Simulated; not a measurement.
# Ga2I6, r2SCAN: a self-consistent calculation at fixed positions

Program: an electronic-structure code (development build), plane waves with its own PAW datasets. The cell is a known structure type with other elements put in, at an estimated volume, with no exact symmetry. It was generated, and needn't be a real material.

## Input

Lengths are in Å, energies in eV and positions fractional. Keys for the starting density, mixing and convergence are left out.

```yaml
crystal:
  lattice:
    - [6.62843022, -0.0325666, 0.00296458]
    - [-0.0325666, 6.47435865, 0.01768302]
    - [0.00296458, 0.01768302, 6.63035123]
  atoms:
    - { symbol: Ga, position: [0.012885, 0.973783, 0.973538] }
    - { symbol: Ga, position: [0.489175, 0.516739, 0.48475] }
    - { symbol: I, position: [0.227612, 0.009388, 0.51072] }
    - { symbol: I, position: [0.499651, 0.739533, 0.001618] }
    - { symbol: I, position: [0.749602, 0.978634, 0.49294] }
    - { symbol: I, position: [0.511992, 0.253424, 0.987063] }
    - { symbol: I, position: [0.027624, 0.520541, 0.780028] }
    - { symbol: I, position: [0.995643, 0.503183, 0.242848] }
kpoints:
  mp_grid: { grid: [3, 3, 3], shift: [0.0, 0.0, 0.5] }
magnetization:
  spin_polarized: false
scf:
  occupations: { method: fermi_dirac, width: 0.034 }
  lower_state_search: "off"
hamiltonian:
  pseudopotentials: { kind: paw }
  xc: r2scan
basis:
  ecutwfc: 500
```

## Result

- Free energy: -52748.2169 eV per cell, -6593.5271 eV per atom (its zero depends on the PAW datasets)
- Energy extrapolated to zero smearing: -52748.1919 eV per cell
- Valence electrons: 128
- k-points at the start of the run: 14
- Spin: not polarised

Electrons near each atom are the smooth valence density's integral over a sphere (radii in Å: Ga 1.40, I 1.40). The spheres may overlap, only waves up to 11 Å⁻¹ are summed, and the values aren't ionic charges.

| Atom | Electrons |
|---|---|
| Ga 1 | 11.44 |
| Ga 2 | 11.41 |
| I 3 | 14.99 |
| I 4 | 14.99 |
| I 5 | 14.98 |
| I 6 | 15.00 |
| I 7 | 14.98 |
| I 8 | 14.98 |

Long-wave Fourier components of the smooth valence density, as its integral over the cell times exp(-iG·r), in electrons:

| h k l | d, Å | Re | Im |
|---|---|---|---|
| 0 0 1 | 6.630 | 3.39 | 1.96 |
| 1 0 0 | 6.628 | 1.86 | -2.66 |
| 0 1 0 | 6.474 | -1.36 | 6.41 |
| 1 0 1 | 4.690 | -0.07 | 1.83 |
| 1 0 -1 | 4.685 | -8.29 | -1.27 |
| 1 -1 0 | 4.655 | -1.09 | -0.67 |
| 0 1 1 | 4.645 | -9.93 | 3.36 |
| 0 1 -1 | 4.620 | -9.38 | -3.44 |
| 1 1 0 | 4.609 | -3.11 | 4.25 |
| 1 -1 -1 | 3.815 | -8.77 | -5.08 |
| 1 -1 1 | 3.804 | -4.94 | -3.27 |
| 1 1 1 | 3.792 | -3.67 | 3.51 |
| 1 1 -1 | 3.776 | 3.36 | 0.19 |
| 0 0 2 | 3.315 | 40.1 | 8.97 |

This state isn't known to be the ground state.
